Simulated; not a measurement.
# Cr6Ga2, r2SCAN: a self-consistent calculation at fixed positions

Program: an electronic-structure code (development build), plane waves with its own PAW datasets. The cell matches entry 1524415 of the Crystallography Open Database, at 1.005 times its volume per atom.

## Input

Lengths are in Å, energies in eV and positions fractional. Keys for the starting density, mixing and convergence are left out.

```yaml
crystal:
  lattice:
    - [4.659214, 0.0, 0.0]
    - [0.0, 4.659214, 0.0]
    - [0.0, 0.0, 4.659214]
  atoms:
    - { symbol: Cr, position: [0.25, 0.0, 0.5] }
    - { symbol: Cr, position: [0.5, 0.75, 0.0] }
    - { symbol: Cr, position: [0.75, 0.0, 0.5] }
    - { symbol: Cr, position: [0.5, 0.25, 0.0] }
    - { symbol: Cr, position: [0.0, 0.5, 0.75] }
    - { symbol: Cr, position: [0.0, 0.5, 0.25] }
    - { symbol: Ga, position: [0.0, 0.0, 0.0] }
    - { symbol: Ga, position: [0.5, 0.5, 0.5] }
kpoints:
  mp_grid: { grid: [4, 4, 4], shift: [0.0, 0.0, 0.0] }
magnetization:
  spin_polarized: false
scf:
  occupations: { method: fermi_dirac }
  lower_state_search: "off"
hamiltonian:
  pseudopotentials: { kind: paw }
  xc: r2scan
basis:
  ecutwfc: 500
```

## Result

- Free energy: -27875.4451 eV per cell, -3484.4306 eV per atom (its zero depends on the PAW datasets)
- Energy extrapolated to zero smearing: -27875.3626 eV per cell
- Valence electrons: 110
- k-points at the start of the run: 10
- Spin: not polarised

Electrons near each atom are the smooth valence density's integral over a sphere (radii in Å: Cr 1.40, Ga 1.40). The spheres may overlap, only waves up to 11 Å⁻¹ are summed, and the values aren't ionic charges.

| Atom | Electrons |
|---|---|
| Cr 1 | 13.71 |
| Cr 2 | 13.71 |
| Cr 3 | 13.71 |
| Cr 4 | 13.71 |
| Cr 5 | 13.71 |
| Cr 6 | 13.71 |
| Ga 7 | 12.69 |
| Ga 8 | 12.69 |

Long-wave Fourier components of the smooth valence density, as its integral over the cell times exp(-iG·r), in electrons:

| h k l | d, Å | Re | Im |
|---|---|---|---|
| 0 1 1 | 3.295 | -0.80 | 0.00 |
| 0 1 -1 | 3.295 | -0.80 | 0.00 |
| 1 0 1 | 3.295 | -0.80 | 0.00 |
| 1 0 -1 | 3.295 | -0.80 | 0.00 |
| 1 1 0 | 3.295 | -0.80 | 0.00 |
| 1 -1 0 | 3.295 | -0.80 | 0.00 |
| 0 0 2 | 2.330 | 30.9 | 0.00 |
| 0 2 0 | 2.330 | 30.9 | 0.00 |
| 2 0 0 | 2.330 | 30.9 | 0.00 |
| 0 1 2 | 2.084 | 27.2 | 0.00 |
| 0 1 -2 | 2.084 | 27.2 | 0.00 |
| 0 2 1 | 2.084 | -27.2 | 0.00 |
| 0 2 -1 | 2.084 | -27.2 | 0.00 |
| 1 0 2 | 2.084 | -27.2 | 0.00 |

This state isn't known to be the ground state.
